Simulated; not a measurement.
# Bi2Fe2O6, r2SCAN: a self-consistent calculation at fixed positions

Program: an electronic-structure code (development build), plane waves with its own PAW datasets. The cell matches entry 2102911 of the Crystallography Open Database, at 1.035 times its volume per atom.

## Input

Lengths are in Å, energies in eV and positions fractional. Keys for the starting density, mixing and convergence are left out.

```yaml
crystal:
  lattice:
    - [2.82733946, 1.63236157, 4.69024371]
    - [-2.82733946, 1.63236157, 4.69024371]
    - [0.0, -3.26473325, 4.69024371]
  atoms:
    - { symbol: Bi, position: [0.0, 0.0, 0.0] }
    - { symbol: Bi, position: [0.5, 0.5, 0.5] }
    - { symbol: Fe, position: [0.22084, 0.22084, 0.22084] }
    - { symbol: Fe, position: [0.72084, 0.72084, 0.72084] }
    - { symbol: O, position: [0.40019, 0.52289, 0.93529] }
    - { symbol: O, position: [0.93529, 0.40019, 0.52289] }
    - { symbol: O, position: [0.52289, 0.93529, 0.40019] }
    - { symbol: O, position: [0.43529, 0.02289, 0.90019] }
    - { symbol: O, position: [0.02289, 0.90019, 0.43529] }
    - { symbol: O, position: [0.90019, 0.43529, 0.02289] }
kpoints:
  mp_grid: { grid: [4, 4, 4], shift: [0.5, 0.5, 0.5] }
magnetization:
  spin_polarized: false
scf:
  occupations: { method: fermi_dirac, width: 0.0811 }
  lower_state_search: "off"
hamiltonian:
  pseudopotentials: { kind: paw }
  xc: r2scan
basis:
  ecutwfc: 500
```

## Result

- Free energy: -37200.3702 eV per cell, -3720.0370 eV per atom (its zero depends on the PAW datasets)
- Energy extrapolated to zero smearing: -37200.2640 eV per cell
- Valence electrons: 98
- k-points at the start of the run: 10
- Spin: not polarised

Electrons near each atom are the smooth valence density's integral over a sphere (radii in Å: Bi 1.40, Fe 1.40, O 0.95). The spheres may overlap, only waves up to 11 Å⁻¹ are summed, and the values aren't ionic charges.

| Atom | Electrons |
|---|---|
| Bi 1 | 12.54 |
| Bi 2 | 12.54 |
| Fe 3 | 15.88 |
| Fe 4 | 15.88 |
| O 5 | 5.63 |
| O 6 | 5.63 |
| O 7 | 5.63 |
| O 8 | 5.63 |
| O 9 | 5.63 |
| O 10 | 5.63 |

Long-wave Fourier components of the smooth valence density, as its integral over the cell times exp(-iG·r), in electrons:

| h k l | d, Å | Re | Im |
|---|---|---|---|
| 1 0 1 | 4.019 | -10.2 | -15.9 |
| 0 1 1 | 4.019 | -10.2 | -15.9 |
| 1 1 0 | 4.019 | -10.2 | -15.9 |
| 1 1 2 | 2.857 | 26.7 | 8.57 |
| 2 1 1 | 2.857 | 26.7 | 8.57 |
| 1 2 1 | 2.857 | 26.7 | 8.57 |
| 0 1 -1 | 2.827 | 27.0 | 0.00 |
| 1 0 -1 | 2.827 | 27.0 | 0.00 |
| 1 -1 0 | 2.827 | 27.0 | 0.00 |
| 0 1 2 | 2.421 | -8.51 | 6.82 |
| 0 2 1 | 2.421 | 8.51 | -6.82 |
| 1 0 2 | 2.421 | 8.51 | -6.82 |
| 2 0 1 | 2.421 | -8.51 | 6.82 |
| 2 1 0 | 2.421 | 8.51 | -6.82 |

This state isn't known to be the ground state.
